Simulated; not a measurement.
# S4Nb2Tl2SbNiMn, r2SCAN: a self-consistent calculation at fixed positions

Program: an electronic-structure code (development build), plane waves with its own PAW datasets. The cell is a stack of two films. It was generated, and needn't be a real material.

## Input

Lengths are in Å, energies in eV and positions fractional. Keys for the starting density, mixing and convergence are left out.

```yaml
crystal:
  lattice:
    - [3.780934, -0.019973, 0.041896]
    - [-1.873169, -3.210176, -0.001653]
    - [0.208643, -0.110955, 18.975403]
  atoms:
    - { symbol: S, position: [0.365703, 0.621463, 0.547939] }
    - { symbol: S, position: [0.375423, 0.591558, 0.179765] }
    - { symbol: S, position: [0.350484, 0.604925, 0.697801] }
    - { symbol: S, position: [0.363154, 0.62058, 0.319854] }
    - { symbol: Nb, position: [0.055841, 0.945623, 0.616514], spin: 1.0 }
    - { symbol: Nb, position: [0.714521, 0.299328, 0.242204], spin: 1.0 }
    - { symbol: Tl, position: [0.414053, 0.622686, 0.437252] }
    - { symbol: Tl, position: [0.350335, 0.609763, 0.058328] }
    - { symbol: Sb, position: [0.259818, 0.976153, 0.947077] }
    - { symbol: Ni, position: [0.910211, 0.313425, 0.829612], spin: -2.0 }
    - { symbol: Mn, position: [0.240615, 0.965506, 0.779759], spin: -4.5 }
kpoints:
  mp_grid: { grid: [6, 6, 1], shift: [0.5, 0.5, 0.0] }
magnetization:
  spin_polarized: true
scf:
  occupations: { method: fermi_dirac }
hamiltonian:
  pseudopotentials: { kind: paw }
  xc: r2scan
basis:
  ecutwfc: 500
```

## Result

- Free energy: -51914.9753 eV per cell, -4719.5432 eV per atom (its zero depends on the PAW datasets)
- Energy extrapolated to zero smearing: -51914.8793 eV per cell
- Valence electrons: 124
- k-points at the start of the run: 18
- Spin: collinear
- Total spin moment of the cell: about -3.9 μB

Electrons near each atom are the smooth valence density's integral over a sphere (radii in Å: S 1.32, Nb 1.40, Tl 1.40, Sb 1.40, Ni 1.38, Mn 1.40). The spheres may overlap, only waves up to 11 Å⁻¹ are summed, and the values aren't ionic charges. The spin moments are the program's own, from other spheres that don't overlap.

| Atom | Electrons | Spin moment, μB |
|---|---|---|
| S 1 | 5.86 | 0.00 |
| S 2 | 5.73 | 0.00 |
| S 3 | 5.50 | 0.00 |
| S 4 | 5.59 | 0.00 |
| Nb 5 | 11.25 | 0.09 |
| Nb 6 | 11.34 | 0.00 |
| Tl 7 | 11.74 | 0.00 |
| Tl 8 | 11.51 | 0.00 |
| Sb 9 | 13.04 | 0.02 |
| Ni 10 | 17.57 | -0.47 |
| Mn 11 | 14.46 | -3.40 |

Long-wave Fourier components of the smooth valence density, as its integral over the cell times exp(-iG·r), in electrons:

| h k l | d, Å | Re | Im |
|---|---|---|---|
| 0 0 1 | 18.971 | 9.06 | 18.1 |
| 0 0 2 | 9.486 | -11.8 | 9.50 |
| 0 0 3 | 6.324 | -10.2 | 1.56 |
| 0 0 4 | 4.743 | 7.52 | -11.7 |
| 0 0 5 | 3.794 | 24.2 | -15.4 |
| 1 0 0 | 3.275 | -1.37 | -27.0 |
| 1 -1 0 | 3.245 | -14.3 | 6.13 |
| 1 0 1 | 3.241 | 15.4 | 18.3 |
| 0 1 0 | 3.220 | -1.08 | 3.48 |
| 1 0 -1 | 3.214 | -6.96 | -26.6 |
| 1 -1 1 | 3.206 | -1.15 | -10.5 |
| 1 -1 -1 | 3.192 | -26.4 | -3.14 |
| 0 1 1 | 3.181 | 9.61 | 11.0 |
| 0 1 -1 | 3.168 | 0.26 | -30.0 |

This state isn't known to be the ground state.
